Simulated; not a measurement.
# K2La2O4, r2SCAN: a self-consistent calculation at fixed positions

Program: an electronic-structure code (development build), plane waves with its own PAW datasets. The cell is a known structure type with other elements put in, at an estimated volume, with no exact symmetry. It was generated, and needn't be a real material.

## Input

Lengths are in Å, energies in eV and positions fractional. Keys for the starting density, mixing and convergence are left out.

```yaml
crystal:
  lattice:
    - [5.38711479, 3.14087303, -0.06753159]
    - [-1.8047084, 3.15646844, 0.04635062]
    - [1.69972595, 1.08175912, 6.13549569]
  atoms:
    - { symbol: K, position: [0.007645, 0.984887, 0.991686] }
    - { symbol: K, position: [0.505486, 0.477969, 0.978327] }
    - { symbol: La, position: [0.97991, 0.51729, 0.505337] }
    - { symbol: La, position: [0.52059, 0.990091, 0.510002] }
    - { symbol: O, position: [0.262471, 0.56294, 0.681149] }
    - { symbol: O, position: [0.760509, 0.016444, 0.725377] }
    - { symbol: O, position: [0.219051, 0.953271, 0.291738] }
    - { symbol: O, position: [0.727267, 0.515918, 0.280752] }
kpoints:
  mp_grid: { grid: [3, 5, 3], shift: [0.0, 0.5, 0.0] }
magnetization:
  spin_polarized: false
scf:
  occupations: { method: gaussian, width: 0.0116 }
  lower_state_search: "off"
hamiltonian:
  pseudopotentials: { kind: paw }
  xc: r2scan
basis:
  ecutwfc: 500
```

## Result

- Free energy: -17899.9968 eV per cell, -2237.4996 eV per atom (its zero depends on the PAW datasets)
- Energy extrapolated to zero smearing: -17899.9968 eV per cell
- Valence electrons: 64
- k-points at the start of the run: 23
- Spin: not polarised

Electrons near each atom are the smooth valence density's integral over a sphere (radii in Å: K 1.40, La 1.40, O 0.95). The spheres may overlap, only waves up to 11 Å⁻¹ are summed, and the values aren't ionic charges.

| Atom | Electrons |
|---|---|
| K 1 | 7.92 |
| K 2 | 7.92 |
| La 3 | 8.35 |
| La 4 | 8.35 |
| O 5 | 5.70 |
| O 6 | 5.73 |
| O 7 | 5.64 |
| O 8 | 5.68 |

Long-wave Fourier components of the smooth valence density, as the integral over the cell of the density times exp(-iG·r), in electrons:

| h k l | d, Å | Re | Im |
|---|---|---|---|
| 0 0 1 | 6.155 | -7.46 | 1.84 |
| 1 0 0 | 5.946 | 0.24 | 1.98 |
| 1 0 1 | 5.116 | -0.42 | -1.19 |
| 1 0 -1 | 3.749 | 0.43 | 1.14 |
| 0 1 0 | 3.635 | 0.24 | 4.14 |
| 0 1 1 | 3.166 | 1.58 | -1.47 |
| 1 0 2 | 3.148 | -1.56 | -0.92 |
| 1 1 0 | 3.102 | 7.30 | 0.98 |
| 1 -1 0 | 3.101 | 0.98 | -1.88 |
| 0 1 -1 | 3.095 | 0.24 | -2.72 |
| 0 0 2 | 3.078 | 2.64 | 0.20 |
| 2 0 1 | 3.063 | 2.62 | 0.64 |
| 1 1 1 | 2.994 | -0.30 | 1.04 |
| 2 0 0 | 2.973 | -0.01 | -2.57 |

This state isn't known to be the ground state.
